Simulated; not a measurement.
# Eu4Mo8, r2SCAN +U: a self-consistent calculation at fixed positions

Program: an electronic-structure code (development build), plane waves with its own PAW datasets. The cell is a known structure type with other elements put in, at an estimated volume. It was generated, and needn't be a real material.

## Input

Lengths are in Å, energies in eV and positions fractional. Keys for the starting density, mixing and convergence are left out.

```yaml
crystal:
  lattice:
    - [7.216242, 0.0, 0.0]
    - [0.0, 4.375577, 0.0]
    - [0.0, 0.0, 8.284894]
  atoms:
    - { symbol: Eu, position: [0.2607, 0.25, 0.8895] }
    - { symbol: Eu, position: [0.2393, 0.75, 0.3895] }
    - { symbol: Eu, position: [0.7607, 0.25, 0.6105] }
    - { symbol: Eu, position: [0.7393, 0.75, 0.1105] }
    - { symbol: Mo, position: [0.63, 0.25, 0.92] }
    - { symbol: Mo, position: [0.87, 0.75, 0.42] }
    - { symbol: Mo, position: [0.13, 0.25, 0.58] }
    - { symbol: Mo, position: [0.37, 0.75, 0.08] }
    - { symbol: Mo, position: [0.05, 0.25, 0.17] }
    - { symbol: Mo, position: [0.45, 0.75, 0.67] }
    - { symbol: Mo, position: [0.55, 0.25, 0.33] }
    - { symbol: Mo, position: [0.95, 0.75, 0.83] }
kpoints:
  mp_grid: { grid: [3, 4, 2], shift: [0.0, 0.0, 0.0] }
magnetization:
  spin_polarized: false
scf:
  occupations: { method: fermi_dirac }
hamiltonian:
  pseudopotentials: { kind: paw }
  xc: r2scan
  hubbard:
    projectors: all-electron-ortho-atomic
    sites:
      - { species: Eu, l: f, u_eff: 5.05 }
      - { species: Mo, l: d, u_eff: 0.74 }
basis:
  ecutwfc: 500
```

## Result

- Free energy: -74802.6376 eV per cell, -6233.5531 eV per atom (its zero depends on the PAW datasets)
- Energy extrapolated to zero smearing: -74802.3230 eV per cell
- Valence electrons: 180
- k-points at the start of the run: 14 (the crystal's symmetry wasn't imposed)
- Spin: not polarised

Electrons near each atom are the smooth valence density's integral over a sphere (radii in Å: Eu 1.40, Mo 1.40). The spheres may overlap, only waves up to 11 Å⁻¹ are summed, and the values aren't ionic charges.

| Atom | Electrons |
|---|---|
| Eu 1 | 15.10 |
| Eu 2 | 15.10 |
| Eu 3 | 15.10 |
| Eu 4 | 15.10 |
| Mo 5 | 12.60 |
| Mo 6 | 12.60 |
| Mo 7 | 12.60 |
| Mo 8 | 12.60 |
| Mo 9 | 12.29 |
| Mo 10 | 12.29 |
| Mo 11 | 12.29 |
| Mo 12 | 12.29 |

Eigenvalues of the Hubbard occupation matrices (for one spin):

- Eu 1 4f: 0.01 0.02 0.02 0.03 0.99 0.99 1.00
- Eu 2 4f: 0.01 0.02 0.02 0.03 0.99 0.99 1.00
- Eu 3 4f: 0.01 0.02 0.02 0.03 0.99 0.99 1.00
- Eu 4 4f: 0.01 0.02 0.02 0.03 0.99 0.99 1.00
- Mo 5 4d: 0.42 0.50 0.55 0.56 0.63
- Mo 6 4d: 0.42 0.50 0.55 0.56 0.63
- Mo 7 4d: 0.42 0.50 0.55 0.56 0.63
- Mo 8 4d: 0.42 0.50 0.55 0.56 0.63
- Mo 9 4d: 0.36 0.49 0.53 0.54 0.67
- Mo 10 4d: 0.36 0.49 0.53 0.54 0.67
- Mo 11 4d: 0.36 0.49 0.53 0.54 0.67
- Mo 12 4d: 0.36 0.49 0.53 0.54 0.67

Long-wave Fourier components of the smooth valence density, as its integral over the cell times exp(-iG·r), in electrons:

| h k l | d, Å | Re | Im |
|---|---|---|---|
| 1 0 1 | 5.441 | -9.47 | 0.00 |
| 1 0 -1 | 5.441 | -9.47 | 0.00 |
| 0 1 0 | 4.376 | 0.03 | 0.00 |
| 0 0 2 | 4.142 | 8.89 | 0.00 |
| 0 1 1 | 3.869 | 14.7 | 0.00 |
| 0 1 -1 | 3.869 | -14.7 | 0.00 |
| 2 0 0 | 3.608 | -16.9 | 0.00 |
| 1 0 2 | 3.593 | 11.5 | 0.00 |
| 1 0 -2 | 3.593 | -11.5 | 0.00 |
| 1 1 1 | 3.410 | -15.5 | 0.00 |
| 1 1 -1 | 3.410 | -15.5 | 0.00 |
| 1 -1 1 | 3.410 | 15.5 | 0.00 |
| 1 -1 -1 | 3.410 | 15.5 | 0.00 |
| 2 0 1 | 3.308 | -4.68 | 0.00 |

This state isn't known to be the ground state.
